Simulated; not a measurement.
# Bi4Mg4Ba2Pb, r2SCAN: a self-consistent calculation at fixed positions

Program: an electronic-structure code (development build), plane waves with its own PAW datasets. The cell is a crystal's, with a point defect. It was generated, and needn't be a real material.

## Input

Lengths are in Å, energies in eV and positions fractional. Keys for the starting density, mixing and convergence are left out.

```yaml
crystal:
  lattice:
    - [7.522806, 4.350815, -0.004912]
    - [-2.530094, 4.389772, -0.01228]
    - [0.006231, -0.020385, 8.551118]
  atoms:
    - { symbol: Bi, position: [0.178474, 0.517366, 0.273875] }
    - { symbol: Bi, position: [0.67166, 0.985166, 0.262561] }
    - { symbol: Bi, position: [0.331092, 0.006766, 0.735889] }
    - { symbol: Bi, position: [0.839792, 0.497312, 0.723828] }
    - { symbol: Mg, position: [0.158564, 0.502011, 0.640277] }
    - { symbol: Mg, position: [0.66436, 0.9973, 0.604954] }
    - { symbol: Mg, position: [0.318134, 0.99874, 0.378593] }
    - { symbol: Mg, position: [0.831533, 0.523572, 0.361186] }
    - { symbol: Ba, position: [0.997462, 0.995272, 0.999916] }
    - { symbol: Ba, position: [0.496137, 0.491162, 0.002497] }
    - { symbol: Pb, position: [0.963715, 0.927062, 0.382084] }
kpoints:
  mp_grid: { grid: [2, 4, 2], shift: [0.0, 0.5, 0.5] }
magnetization:
  spin_polarized: false
scf:
  occupations: { method: fermi_dirac, width: 0.0425 }
  lower_state_search: "off"
hamiltonian:
  pseudopotentials: { kind: paw }
  xc: r2scan
basis:
  ecutwfc: 500
```

## Result

- Free energy: -81203.3677 eV per cell, -7382.1243 eV per atom (its zero depends on the PAW datasets)
- Energy extrapolated to zero smearing: -81203.3579 eV per cell
- Valence electrons: 134
- k-points at the start of the run: 8
- Spin: not polarised

Electrons near each atom are the smooth valence density's integral over a sphere (radii in Å: Bi 1.40, Mg 1.40, Ba 1.40, Pb 1.40). The spheres may overlap, only waves up to 11 Å⁻¹ are summed, and the values aren't ionic charges.

| Atom | Electrons |
|---|---|
| Bi 1 | 13.01 |
| Bi 2 | 13.08 |
| Bi 3 | 12.98 |
| Bi 4 | 12.98 |
| Mg 5 | 8.76 |
| Mg 6 | 8.73 |
| Mg 7 | 8.79 |
| Mg 8 | 9.09 |
| Ba 9 | 7.35 |
| Ba 10 | 7.32 |
| Pb 11 | 12.37 |

Long-wave Fourier components of the smooth valence density, as its integral over the cell times exp(-iG·r), in electrons:

| h k l | d, Å | Re | Im |
|---|---|---|---|
| 1 0 0 | 8.690 | 13.7 | 1.99 |
| 0 0 1 | 8.551 | -25.4 | -9.38 |
| 1 0 -1 | 6.099 | -12.5 | 4.05 |
| 1 0 1 | 6.092 | -5.57 | -8.83 |
| 0 1 0 | 5.067 | 10.1 | 7.96 |
| 1 1 0 | 4.380 | -18.8 | 7.83 |
| 1 -1 0 | 4.374 | -14.5 | -3.38 |
| 0 1 -1 | 4.368 | -13.7 | 2.16 |
| 0 1 1 | 4.350 | -0.35 | -11.5 |
| 2 0 0 | 4.345 | -19.5 | 5.03 |
| 0 0 2 | 4.276 | -30.4 | 9.53 |
| 1 1 -1 | 3.906 | -2.02 | 2.42 |
| 1 -1 1 | 3.900 | 29.4 | -6.54 |
| 1 1 1 | 3.891 | 38.2 | -10.4 |

This state isn't known to be the ground state.
